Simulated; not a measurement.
# BaAs2Co2, a composed functional: a self-consistent calculation at fixed positions

Program: an electronic-structure code (development build), plane waves with its own PAW datasets. The cell is a known structure type with other elements put in, then strained and with its atoms displaced. It was generated, and needn't be a real material.

## Input

Lengths are in Å, energies in eV and positions fractional. Keys for the starting density, mixing and convergence are left out.

```yaml
crystal:
  lattice:
    - [-0.04761, 3.921615, -0.019122]
    - [3.942641, -0.04761, 0.010686]
    - [1.929952, 1.96843, -6.415064]
  atoms:
    - { symbol: Ba, position: [0.960847, 0.005764, 0.995242] }
    - { symbol: As, position: [0.324904, 0.359227, 0.266435] }
    - { symbol: As, position: [0.66397, 0.691423, 0.664088] }
    - { symbol: Co, position: [0.74492, 0.17719, 0.484201] }
    - { symbol: Co, position: [0.223466, 0.779534, 0.507309] }
kpoints:
  mp_grid: { grid: [3, 3, 2], shift: [0, 0, 0] }
magnetization:
  spin_polarized: false
scf:
  occupations: { method: fermi_dirac }
hamiltonian:
  pseudopotentials: { kind: paw }
  xc:
    exchange: pbe
    correlation: pbe
    exx: { coeff: 0.199, omega: 0.294 }
basis:
  ecutwfc: 420
```

## Result

The hybrid ran on the mesh above. Its free energy and density were then corrected to a 5×5×3 mesh, by adding the change that a PBE run showed between the two meshes.

- Free energy: -25916.9675 eV per cell, -5183.3935 eV per atom (its zero depends on the PAW datasets)
- Valence electrons: 74
- k-points at the start of the run: 10
- Spin: not polarised

Electrons near each atom are the smooth valence density's integral over a sphere (radii in Å: Ba 1.40, As 1.40, Co 1.39). The spheres may overlap, only waves up to 11 Å⁻¹ are summed, and the values aren't ionic charges.

| Atom | Electrons |
|---|---|
| Ba 1 | 7.41 |
| As 2 | 14.24 |
| As 3 | 14.95 |
| Co 4 | 17.39 |
| Co 5 | 17.14 |

Long-wave Fourier components of the smooth valence density, as its integral over the cell times exp(-iG·r), in electrons:

| h k l | d, Å | Re | Im |
|---|---|---|---|
| 0 0 1 | 6.410 | -32.4 | -2.50 |
| 0 1 0 | 3.773 | 2.25 | 2.84 |
| 0 1 1 | 3.762 | -21.0 | -2.68 |
| 1 0 1 | 3.759 | -10.2 | -2.54 |
| 1 0 0 | 3.739 | -4.51 | 0.98 |
| 0 0 2 | 3.205 | 14.3 | -5.59 |
| 0 1 -1 | 2.905 | 14.8 | -8.01 |
| 1 0 2 | 2.903 | 17.0 | 8.82 |
| 0 1 2 | 2.890 | 31.5 | 7.12 |
| 1 0 -1 | 2.875 | 18.4 | -3.13 |
| 1 -1 0 | 2.814 | -0.79 | 5.42 |
| 1 1 1 | 2.747 | -0.86 | -3.54 |
| 1 -1 1 | 2.587 | 19.6 | -1.65 |
| 1 -1 -1 | 2.567 | 17.0 | -0.61 |

This state isn't known to be the ground state.
